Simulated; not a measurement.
# Re4Te4Mn2, a composed functional: a self-consistent calculation at fixed positions

Program: an electronic-structure code (development build), plane waves with its own PAW datasets. The cell is a known structure type with other elements put in, at an estimated volume. It was generated, and needn't be a real material.

## Input

Lengths are in Å, energies in eV and positions fractional. Keys for the starting density, mixing and convergence are left out.

```yaml
crystal:
  lattice:
    - [0.0, 0.0, 6.10895]
    - [6.81406, 0.0, 0.0]
    - [3.40703, 6.502579, -3.054475]
  atoms:
    - { symbol: Re, position: [0.14641, 0.18569, 0.29282] }
    - { symbol: Re, position: [0.85359, 0.81431, 0.70718] }
    - { symbol: Re, position: [0.35359, 0.47851, 0.70718] }
    - { symbol: Re, position: [0.64641, 0.52149, 0.29282] }
    - { symbol: Te, position: [0.89905, 0.28505, 0.7981] }
    - { symbol: Te, position: [0.10095, 0.71495, 0.2019] }
    - { symbol: Te, position: [0.60095, 0.08315, 0.2019] }
    - { symbol: Te, position: [0.39905, 0.91685, 0.7981] }
    - { symbol: Mn, position: [0.25, 0.0, 0.0] }
    - { symbol: Mn, position: [0.75, 0.0, 0.0] }
kpoints:
  mp_grid: { grid: [3, 3, 3], shift: [0.0, 0.0, 0.5] }
magnetization:
  spin_polarized: false
scf:
  occupations: { method: cold, width: 0.2617 }
  lower_state_search: "off"
hamiltonian:
  pseudopotentials: { kind: paw }
  xc: { exchange: r2scan, correlation: pbe }
basis:
  ecutwfc: 500
```

## Result

- Free energy: -79270.8413 eV per cell, -7927.0841 eV per atom (its zero depends on the PAW datasets)
- Energy extrapolated to zero smearing: -79270.8261 eV per cell
- Valence electrons: 154
- k-points at the start of the run: 8
- Spin: not polarised

Electrons near each atom are the smooth valence density's integral over a sphere (radii in Å: Re 1.40, Te 1.40, Mn 1.40). The spheres may overlap, only waves up to 11 Å⁻¹ are summed, and the values aren't ionic charges.

| Atom | Electrons |
|---|---|
| Re 1 | 12.94 |
| Re 2 | 12.94 |
| Re 3 | 12.94 |
| Re 4 | 12.94 |
| Te 5 | 14.15 |
| Te 6 | 14.15 |
| Te 7 | 14.15 |
| Te 8 | 14.15 |
| Mn 9 | 15.15 |
| Mn 10 | 15.15 |

Long-wave Fourier components of the smooth valence density, as its integral over the cell times exp(-iG·r), in electrons:

| h k l | d, Å | Re | Im |
|---|---|---|---|
| 0 0 1 | 6.503 | 30.3 | 0.00 |
| 0 1 0 | 6.036 | 29.6 | 0.00 |
| 0 1 1 | 6.036 | 29.6 | 0.00 |
| 1 1 1 | 3.727 | 5.17 | 0.00 |
| 1 1 -1 | 3.727 | -5.17 | 0.00 |
| 1 -1 0 | 3.727 | -5.17 | 0.00 |
| 1 -1 -2 | 3.727 | 5.17 | 0.00 |
| 0 1 2 | 3.658 | 35.4 | 0.00 |
| 0 1 -1 | 3.658 | 35.4 | 0.00 |
| 0 2 1 | 3.407 | -24.1 | 0.00 |
| 0 0 2 | 3.251 | -41.1 | 0.00 |
| 2 0 -1 | 3.054 | 49.6 | 0.00 |
| 0 2 0 | 3.018 | 18.0 | 0.00 |
| 0 2 2 | 3.018 | 18.0 | 0.00 |

This state isn't known to be the ground state.
